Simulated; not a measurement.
# Cr2S8Sr2, PBE: a self-consistent calculation at fixed positions

Program: an electronic-structure code (development build), plane waves with its own PAW datasets. The cell is a known structure type with other elements put in, at an estimated volume. It was generated, and needn't be a real material.

## Input

Lengths are in Å, energies in eV and positions fractional. Keys for the starting density, mixing and convergence are left out.

```yaml
crystal:
  lattice:
    - [0.0, 6.373795, 0.0]
    - [6.373795, 0.0, 0.0]
    - [3.186897, 3.186897, -6.134482]
  atoms:
    - { symbol: Cr, position: [0.5, 0.0, 0.0] }
    - { symbol: Cr, position: [0.0, 0.5, 0.0] }
    - { symbol: S, position: [0.8043, 0.3043, 0.752] }
    - { symbol: S, position: [0.3043, 0.4437, 0.752] }
    - { symbol: S, position: [0.4437, 0.9437, 0.752] }
    - { symbol: S, position: [0.9437, 0.8043, 0.752] }
    - { symbol: S, position: [0.6957, 0.5563, 0.248] }
    - { symbol: S, position: [0.1957, 0.6957, 0.248] }
    - { symbol: S, position: [0.0563, 0.1957, 0.248] }
    - { symbol: S, position: [0.5563, 0.0563, 0.248] }
    - { symbol: Sr, position: [0.25, 0.25, 0.5] }
    - { symbol: Sr, position: [0.75, 0.75, 0.5] }
kpoints:
  mp_grid: { grid: [3, 3, 3], shift: [0.0, 0.0, 0.0] }
magnetization:
  spin_polarized: false
scf:
  occupations: { method: fermi_dirac }
  lower_state_search: "off"
hamiltonian:
  pseudopotentials: { kind: paw }
  xc: pbe
basis:
  ecutwfc: 420
```

## Result

- Free energy: -21063.5388 eV per cell, -1755.2949 eV per atom (its zero depends on the PAW datasets)
- Energy extrapolated to zero smearing: -21063.2847 eV per cell
- Valence electrons: 96
- k-points at the start of the run: 6
- Spin: not polarised

Electrons near each atom are the smooth valence density's integral over a sphere (radii in Å: Cr 1.40, S 1.32, Sr 1.40). The spheres may overlap, only waves up to 11 Å⁻¹ are summed, and the values aren't ionic charges.

| Atom | Electrons |
|---|---|
| Cr 1 | 13.62 |
| Cr 2 | 13.62 |
| S 3 | 5.28 |
| S 4 | 5.28 |
| S 5 | 5.28 |
| S 6 | 5.28 |
| S 7 | 5.28 |
| S 8 | 5.28 |
| S 9 | 5.28 |
| S 10 | 5.28 |
| Sr 11 | 8.26 |
| Sr 12 | 8.26 |

Long-wave Fourier components of the smooth valence density, as its integral over the cell times exp(-iG·r), in electrons:

| h k l | d, Å | Re | Im |
|---|---|---|---|
| 0 0 1 | 6.135 | 9.39 | 0.00 |
| 1 1 1 | 4.507 | -15.3 | 0.00 |
| 1 -1 0 | 4.507 | -15.3 | 0.00 |
| 1 1 0 | 3.632 | -32.1 | 0.00 |
| 1 1 2 | 3.632 | -32.1 | 0.00 |
| 1 -1 1 | 3.632 | -32.1 | 0.00 |
| 1 -1 -1 | 3.632 | -32.1 | 0.00 |
| 0 2 1 | 3.187 | 14.6 | 0.00 |
| 2 0 1 | 3.187 | 14.6 | 0.00 |
| 0 0 2 | 3.067 | 6.68 | 0.00 |
| 0 2 0 | 2.828 | 9.10 | 0.00 |
| 0 2 2 | 2.828 | 9.10 | 0.00 |
| 2 0 0 | 2.828 | 9.10 | 0.00 |
| 2 0 2 | 2.828 | 9.10 | 0.00 |

This state isn't known to be the ground state.
